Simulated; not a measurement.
# Br4, r2SCAN: a self-consistent calculation at fixed positions

Program: an electronic-structure code (development build), plane waves with its own PAW datasets. The cell is a known structure type with other elements put in, at an estimated volume. It was generated, and needn't be a real material.

## Input

Lengths are in Å, energies in eV and positions fractional. Keys for the starting density, mixing and convergence are left out.

```yaml
crystal:
  lattice:
    - [3.280111, 2.348598, 0.0]
    - [3.280111, -2.348598, 0.0]
    - [0.0, 0.0, -8.620996]
  atoms:
    - { symbol: Br, position: [0.1219, 0.8781, 0.8985] }
    - { symbol: Br, position: [0.3781, 0.6219, 0.3985] }
    - { symbol: Br, position: [0.8781, 0.1219, 0.1015] }
    - { symbol: Br, position: [0.6219, 0.3781, 0.6015] }
kpoints:
  mp_grid: { grid: [5, 5, 2], shift: [0.5, 0.5, 0.0] }
magnetization:
  spin_polarized: false
scf:
  occupations: { method: fermi_dirac }
  lower_state_search: "off"
hamiltonian:
  pseudopotentials: { kind: paw }
  xc: r2scan
basis:
  ecutwfc: 500
```

## Result

- Free energy: -11170.3903 eV per cell, -2792.5976 eV per atom (its zero depends on the PAW datasets)
- Energy extrapolated to zero smearing: -11170.3903 eV per cell
- Valence electrons: 28
- k-points at the start of the run: 18
- Spin: not polarised

Electrons near each atom are the smooth valence density's integral over a sphere (radii in Å: Br 1.40). The spheres may overlap, only waves up to 11 Å⁻¹ are summed, and the values aren't ionic charges.

| Atom | Electrons |
|---|---|
| Br 1 | 6.27 |
| Br 2 | 6.27 |
| Br 3 | 6.27 |
| Br 4 | 6.27 |

Long-wave Fourier components of the smooth valence density, as its integral over the cell times exp(-iG·r), in electrons:

| h k l | d, Å | Re | Im |
|---|---|---|---|
| 0 0 2 | 4.311 | 5.26 | 0.00 |
| 0 1 1 | 3.492 | 8.11 | 0.00 |
| 0 1 -1 | 3.492 | 8.11 | 0.00 |
| 1 0 1 | 3.492 | 8.11 | 0.00 |
| 1 0 -1 | 3.492 | 8.11 | 0.00 |
| 1 1 0 | 3.280 | 12.6 | 0.00 |
| 0 1 2 | 2.858 | -6.83 | 0.00 |
| 0 1 -2 | 2.858 | 6.83 | 0.00 |
| 1 0 2 | 2.858 | 6.83 | 0.00 |
| 1 0 -2 | 2.858 | -6.83 | 0.00 |
| 1 1 2 | 2.610 | 2.52 | 0.00 |
| 1 1 -2 | 2.610 | 2.52 | 0.00 |
| 1 -1 0 | 2.349 | 0.41 | 0.00 |
| 0 1 3 | 2.296 | -1.81 | 0.00 |

This state isn't known to be the ground state.
